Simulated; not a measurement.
# Al5Cu5, r2SCAN: a self-consistent calculation at fixed positions

Program: an electronic-structure code (development build), plane waves with its own PAW datasets. The cell is a crystal's, with a point defect. It was generated, and needn't be a real material.

## Input

Lengths are in Å, energies in eV and positions fractional. Keys for the starting density, mixing and convergence are left out.

```yaml
crystal:
  lattice:
    - [-0.044393, 4.136587, -0.160532]
    - [2.116055, -1.869138, -5.690968]
    - [-6.191869, 2.133537, -0.106778]
  atoms:
    - { symbol: Al, position: [0.013159, 0.006997, 0.988405] }
    - { symbol: Cu, position: [0.242772, 0.259819, 0.748458] }
    - { symbol: Cu, position: [0.728387, 0.744614, 0.236798] }
    - { symbol: Cu, position: [0.061147, 0.778541, 0.57681] }
    - { symbol: Cu, position: [0.931653, 0.207241, 0.414281] }
    - { symbol: Al, position: [0.508663, 0.462597, 0.46686] }
    - { symbol: Al, position: [0.115115, 0.507851, 0.17696] }
    - { symbol: Al, position: [0.884046, 0.619203, 0.891052] }
    - { symbol: Cu, position: [0.417293, 0.996927, 0.229766] }
    - { symbol: Al, position: [0.626023, 0.002038, 0.715245] }
kpoints:
  mp_grid: { grid: [5, 3, 3], shift: [0.5, 0.0, 0.5] }
magnetization:
  spin_polarized: false
scf:
  occupations: { method: methfessel_paxton, width: 0.0166 }
  lower_state_search: "off"
hamiltonian:
  pseudopotentials: { kind: paw }
  xc: r2scan
basis:
  ecutwfc: 500
```

## Result

- Free energy: -35857.0307 eV per cell, -3585.7031 eV per atom (its zero depends on the PAW datasets)
- Energy extrapolated to zero smearing: -35857.0307 eV per cell
- Valence electrons: 110
- k-points at the start of the run: 23
- Spin: not polarised

Electrons near each atom are the smooth valence density's integral over a sphere (radii in Å: Al 1.40, Cu 1.40). The spheres may overlap, only waves up to 11 Å⁻¹ are summed, and the values aren't ionic charges.

| Atom | Electrons |
|---|---|
| Al 1 | 2.56 |
| Cu 2 | 18.71 |
| Cu 3 | 19.09 |
| Cu 4 | 18.82 |
| Cu 5 | 18.73 |
| Al 6 | 2.19 |
| Al 7 | 2.29 |
| Al 8 | 2.57 |
| Cu 9 | 18.64 |
| Al 10 | 2.24 |

Long-wave Fourier components of the smooth valence density, as its integral over the cell times exp(-iG·r), in electrons:

| h k l | d, Å | Re | Im |
|---|---|---|---|
| 0 0 1 | 5.804 | -25.0 | -17.1 |
| 0 1 0 | 5.767 | 22.3 | 1.56 |
| 0 1 -1 | 5.031 | -20.7 | 17.7 |
| 1 0 0 | 3.855 | 15.0 | -6.65 |
| 1 -1 1 | 3.782 | 12.3 | 12.6 |
| 1 0 1 | 3.687 | 3.90 | 15.3 |
| 0 1 1 | 3.536 | 12.8 | -13.7 |
| 1 -1 0 | 3.453 | 11.9 | -4.16 |
| 0 1 -2 | 3.038 | -35.9 | 3.94 |
| 0 2 -1 | 3.022 | 32.1 | 15.6 |
| 1 1 0 | 3.004 | -24.6 | -7.75 |
| 1 -1 2 | 2.945 | -42.6 | 3.24 |
| 0 0 2 | 2.902 | -27.1 | -5.36 |
| 0 2 0 | 2.884 | -38.4 | -1.27 |

This state isn't known to be the ground state.
